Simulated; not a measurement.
# CaTiO3, r2SCAN: a self-consistent calculation at fixed positions

Program: an electronic-structure code (development build), plane waves with its own PAW datasets. The cell is strained, with displaced atoms. It was generated, and needn't be a real material.

## Input

Lengths are in Å, energies in eV and positions fractional. Keys for the starting density, mixing and convergence are left out.

```yaml
crystal:
  lattice:
    - [3.925365, 0.002814, -1.9e-05]
    - [0.002814, 3.917559, -0.033276]
    - [-1.9e-05, -0.033276, 3.916309]
  atoms:
    - { symbol: Ca, position: [0.978324, 0.017984, 0.025959] }
    - { symbol: Ti, position: [0.49513, 0.510269, 0.491094] }
    - { symbol: O, position: [0.99954, 0.520096, 0.506569] }
    - { symbol: O, position: [0.480649, 0.012436, 0.512932] }
    - { symbol: O, position: [0.509147, 0.495245, 0.001858] }
kpoints:
  mp_grid: { grid: [5, 5, 5], shift: [0.5, 0.0, 0.0] }
magnetization:
  spin_polarized: true
scf:
  occupations: { method: fermi_dirac, width: 0.0171 }
hamiltonian:
  pseudopotentials: { kind: paw }
  xc: r2scan
basis:
  ecutwfc: 500
```

## Result

- Free energy: -6040.7737 eV per cell, -1208.1547 eV per atom (its zero depends on the PAW datasets)
- Energy extrapolated to zero smearing: -6040.7737 eV per cell
- Valence electrons: 40
- k-points at the start of the run: 63
- Spin: collinear, with every site's spin moment under 0.01 μB

Electrons near each atom are the smooth valence density's integral over a sphere (radii in Å: Ca 1.40, Ti 1.40, O 0.95). The spheres may overlap, only waves up to 11 Å⁻¹ are summed, and the values aren't ionic charges.

| Atom | Electrons |
|---|---|
| Ca 1 | 8.30 |
| Ti 2 | 11.93 |
| O 3 | 5.75 |
| O 4 | 5.75 |
| O 5 | 5.75 |

Long-wave Fourier components of the smooth valence density, as the integral over the cell of the density times exp(-iG·r), in electrons:

| h k l | d, Å | Re | Im |
|---|---|---|---|
| 1 0 0 | 3.925 | -6.96 | 0.35 |
| 0 1 0 | 3.917 | -6.94 | -0.12 |
| 0 0 1 | 3.916 | -7.00 | -1.01 |
| 0 1 -1 | 2.793 | 7.55 | -1.12 |
| 1 1 0 | 2.775 | 7.60 | 0.12 |
| 1 0 1 | 2.772 | 7.55 | 1.09 |
| 1 0 -1 | 2.772 | 7.25 | 2.25 |
| 1 -1 0 | 2.771 | 7.47 | 0.13 |
| 0 1 1 | 2.746 | 7.30 | -1.57 |
| 1 1 -1 | 2.277 | 9.40 | 1.39 |
| 1 -1 1 | 2.275 | 9.47 | -0.09 |
| 1 1 1 | 2.251 | 9.26 | -1.57 |
| 1 -1 -1 | 2.249 | 8.79 | 2.79 |
| 2 0 0 | 1.963 | 16.8 | 1.60 |

This state isn't known to be the ground state.
